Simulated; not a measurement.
# Au2Li2K2, PBE: a self-consistent calculation at fixed positions

Program: an electronic-structure code (development build), plane waves with its own PAW datasets. The cell is a known structure type with other elements put in, then strained and with its atoms displaced. It was generated, and needn't be a real material.

## Input

Lengths are in Å, energies in eV and positions fractional. Keys for the starting density, mixing and convergence are left out.

```yaml
crystal:
  lattice:
    - [4.413102, -0.022638, 0.025583]
    - [-0.022638, 4.453953, -0.011607]
    - [0.040798, -0.018511, 7.202838]
  atoms:
    - { symbol: Au, position: [0.250933, 0.244217, 0.209536] }
    - { symbol: Au, position: [0.751782, 0.75128, 0.791699] }
    - { symbol: Li, position: [0.751518, 0.259247, 0.002993] }
    - { symbol: Li, position: [0.234809, 0.749979, 0.999808] }
    - { symbol: K, position: [0.258539, 0.249978, 0.671875] }
    - { symbol: K, position: [0.746205, 0.753198, 0.334806] }
kpoints:
  mp_grid: { grid: [4, 4, 3], shift: [0.0, 0.0, 0.0] }
magnetization:
  spin_polarized: false
scf:
  occupations: { method: cold, width: 0.1885 }
  lower_state_search: "off"
hamiltonian:
  pseudopotentials: { kind: paw }
  xc: pbe
basis:
  ecutwfc: 420
```

## Result

- Free energy: -29785.0999 eV per cell, -4964.1833 eV per atom (its zero depends on the PAW datasets)
- Energy extrapolated to zero smearing: -29785.1079 eV per cell
- Valence electrons: 62
- k-points at the start of the run: 26
- Spin: not polarised

Electrons near each atom are the smooth valence density's integral over a sphere (radii in Å: Au 1.40, Li 1.40, K 1.40). The spheres may overlap, only waves up to 11 Å⁻¹ are summed, and the values aren't ionic charges.

| Atom | Electrons |
|---|---|
| Au 1 | 17.83 |
| Au 2 | 17.83 |
| Li 3 | 2.78 |
| Li 4 | 2.78 |
| K 5 | 7.90 |
| K 6 | 7.90 |

Long-wave Fourier components of the smooth valence density, as its integral over the cell times exp(-iG·r), in electrons:

| h k l | d, Å | Re | Im |
|---|---|---|---|
| 0 0 1 | 7.202 | 6.52 | 0.08 |
| 0 1 0 | 4.454 | 0.68 | 0.01 |
| 1 0 0 | 4.413 | -0.19 | 0.02 |
| 0 1 -1 | 3.797 | 16.5 | 0.38 |
| 1 0 1 | 3.782 | -16.0 | -0.04 |
| 0 1 1 | 3.779 | -16.5 | -0.60 |
| 1 0 -1 | 3.744 | 16.8 | -0.18 |
| 0 0 2 | 3.601 | -25.5 | 0.36 |
| 1 -1 0 | 3.151 | 31.2 | -0.89 |
| 1 1 0 | 3.119 | -30.9 | 0.17 |
| 1 -1 1 | 2.899 | -2.56 | -0.26 |
| 1 -1 -1 | 2.874 | -2.53 | -0.49 |
| 1 1 1 | 2.867 | 1.75 | -0.20 |
| 1 1 -1 | 2.857 | 3.32 | 0.01 |

This state isn't known to be the ground state.
